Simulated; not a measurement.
# Rb4Ag2S8Ta2, a composed functional: a self-consistent calculation at fixed positions

Program: an electronic-structure code (development build), plane waves with its own PAW datasets. The cell is a slab in vacuum. It was generated, and needn't be a real material.

## Input

Lengths are in Å, energies in eV and positions fractional. Keys for the starting density, mixing and convergence are left out.

```yaml
crystal:
  lattice:
    - [7.471873, 0.0, 0.0]
    - [1.674287, -12.071911, 0.0]
    - [0.0, 0.0, 21.79420977]
  atoms:
    - { symbol: Rb, position: [0.534694, 0.072381, 0.54324665] }
    - { symbol: Rb, position: [0.607735, 0.376695, 0.46412478] }
    - { symbol: Rb, position: [0.074171, 0.823472, 0.52016669] }
    - { symbol: Rb, position: [0.974286, 0.530413, 0.60307149] }
    - { symbol: Ag, position: [0.734981, 0.761327, 0.39265176] }
    - { symbol: Ag, position: [0.181577, 0.201677, 0.4493925] }
    - { symbol: S, position: [0.888656, 0.084374, 0.4765808] }
    - { symbol: S, position: [0.463993, 0.130716, 0.39001185] }
    - { symbol: S, position: [0.248485, 0.291435, 0.55620136] }
    - { symbol: S, position: [0.76244, 0.278451, 0.60998815] }
    - { symbol: S, position: [0.693424, 0.777929, 0.60253537] }
    - { symbol: S, position: [0.44397, 0.820098, 0.43751653] }
    - { symbol: S, position: [0.359585, 0.580128, 0.51167665] }
    - { symbol: S, position: [0.828711, 0.597857, 0.4521699] }
    - { symbol: Ta, position: [0.564771, 0.69494, 0.50154002] }
    - { symbol: Ta, position: [0.013137, 0.16645, 0.5545206] }
kpoints:
  mp_grid: { grid: [3, 2, 1], shift: [0.5, 0.0, 0.0] }
magnetization:
  spin_polarized: false
scf:
  occupations: { method: fermi_dirac }
  lower_state_search: "off"
hamiltonian:
  pseudopotentials: { kind: paw }
  xc: { exchange: slater, correlation: lda }
efield:
  axis: 3
  dipole_correction: true
basis:
  ecutwfc: 420
```

## Result

- Free energy: -53925.4025 eV per cell, -3370.3377 eV per atom (its zero depends on the PAW datasets)
- Energy extrapolated to zero smearing: -53925.2390 eV per cell
- Valence electrons: 148
- k-points at the start of the run: 4
- Spin: not polarised

Electrons near each atom are the smooth valence density's integral over a sphere (radii in Å: Rb 1.40, Ag 1.40, S 1.32, Ta 1.40). The spheres may overlap, only waves up to 11 Å⁻¹ are summed, and the values aren't ionic charges.

| Atom | Electrons |
|---|---|
| Rb 1 | 7.46 |
| Rb 2 | 7.44 |
| Rb 3 | 7.44 |
| Rb 4 | 7.42 |
| Ag 5 | 18.04 |
| Ag 6 | 18.00 |
| S 7 | 5.33 |
| S 8 | 4.99 |
| S 9 | 5.18 |
| S 10 | 5.13 |
| S 11 | 5.11 |
| S 12 | 5.50 |
| S 13 | 5.39 |
| S 14 | 5.32 |
| Ta 15 | 11.44 |
| Ta 16 | 11.15 |

Long-wave Fourier components of the smooth valence density, as the integral over the cell of the density times exp(-iG·r), in electrons:

| h k l | d, Å | Re | Im |
|---|---|---|---|
| 0 0 1 | 21.794 | -133 | -5.27 |
| 0 1 0 | 12.072 | 6.05 | -0.24 |
| 0 0 2 | 10.897 | 93.1 | 8.96 |
| 0 1 1 | 10.560 | 3.04 | -3.53 |
| 0 1 -1 | 10.560 | -14.4 | 7.13 |
| 0 1 2 | 8.089 | -8.39 | 1.71 |
| 0 1 -2 | 8.089 | 17.7 | -12.5 |
| 1 0 0 | 7.401 | -1.31 | 15.3 |
| 0 0 3 | 7.265 | -45.9 | -9.97 |
| 1 0 1 | 7.008 | 3.53 | -0.35 |
| 1 0 -1 | 7.008 | -1.08 | -19.8 |
| 1 1 0 | 6.735 | -30.7 | -25.7 |
| 1 1 1 | 6.435 | 21.6 | 35.9 |
| 1 1 -1 | 6.435 | 25.6 | 12.5 |

This state isn't known to be the ground state.
